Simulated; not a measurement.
# Cd2Pd2, r2SCAN: a self-consistent calculation at fixed positions

Program: an electronic-structure code (development build), plane waves with its own PAW datasets. The cell is strained, with displaced atoms. It was generated, and needn't be a real material.

## Input

Lengths are in Å, energies in eV and positions fractional. Keys for the starting density, mixing and convergence are left out.

```yaml
crystal:
  lattice:
    - [3.022416, -0.031155, -3.682218]
    - [-0.008248, 3.057177, 0.019101]
    - [3.038112, 0.01466, 3.695305]
  atoms:
    - { symbol: Cd, position: [0.014188, 0.963607, 0.987113] }
    - { symbol: Cd, position: [0.513767, 0.029484, 0.496995] }
    - { symbol: Pd, position: [0.992275, 0.490825, 0.490397] }
    - { symbol: Pd, position: [0.499918, 0.506002, 0.992832] }
kpoints:
  mp_grid: { grid: [4, 6, 4], shift: [0.5, 0.5, 0.5] }
magnetization:
  spin_polarized: false
scf:
  occupations: { method: fermi_dirac, width: 0.0109 }
  lower_state_search: "off"
hamiltonian:
  pseudopotentials: { kind: paw }
  xc: r2scan
basis:
  ecutwfc: 500
```

## Result

- Free energy: -30509.5885 eV per cell, -7627.3971 eV per atom (its zero depends on the PAW datasets)
- Energy extrapolated to zero smearing: -30509.5883 eV per cell
- Valence electrons: 76
- k-points at the start of the run: 48
- Spin: not polarised

Electrons near each atom are the smooth valence density's integral over a sphere (radii in Å: Cd 1.40, Pd 1.40). The spheres may overlap, only waves up to 11 Å⁻¹ are summed, and the values aren't ionic charges.

| Atom | Electrons |
|---|---|
| Cd 1 | 18.88 |
| Cd 2 | 18.88 |
| Pd 3 | 17.31 |
| Pd 4 | 17.30 |

Long-wave Fourier components of the smooth valence density, as its integral over the cell times exp(-iG·r), in electrons:

| h k l | d, Å | Re | Im |
|---|---|---|---|
| 0 0 1 | 4.693 | -0.04 | 0.81 |
| 1 0 0 | 4.673 | -0.02 | 0.68 |
| 1 0 -1 | 3.688 | 3.16 | -3.42 |
| 0 1 0 | 3.057 | 2.98 | 0.34 |
| 1 0 1 | 3.030 | 3.60 | -2.86 |
| 1 -1 0 | 2.572 | -0.55 | -4.44 |
| 0 1 1 | 2.566 | -0.47 | 6.75 |
| 0 1 -1 | 2.557 | 0.15 | 4.99 |
| 1 1 0 | 2.544 | 0.37 | 3.40 |
| 1 -1 -1 | 2.368 | 39.8 | -4.13 |
| 0 0 2 | 2.346 | 40.1 | 4.11 |
| 1 1 -1 | 2.339 | 39.7 | -2.83 |
| 2 0 0 | 2.336 | 39.8 | -2.93 |
| 1 0 -2 | 2.282 | -0.24 | -1.17 |

This state isn't known to be the ground state.
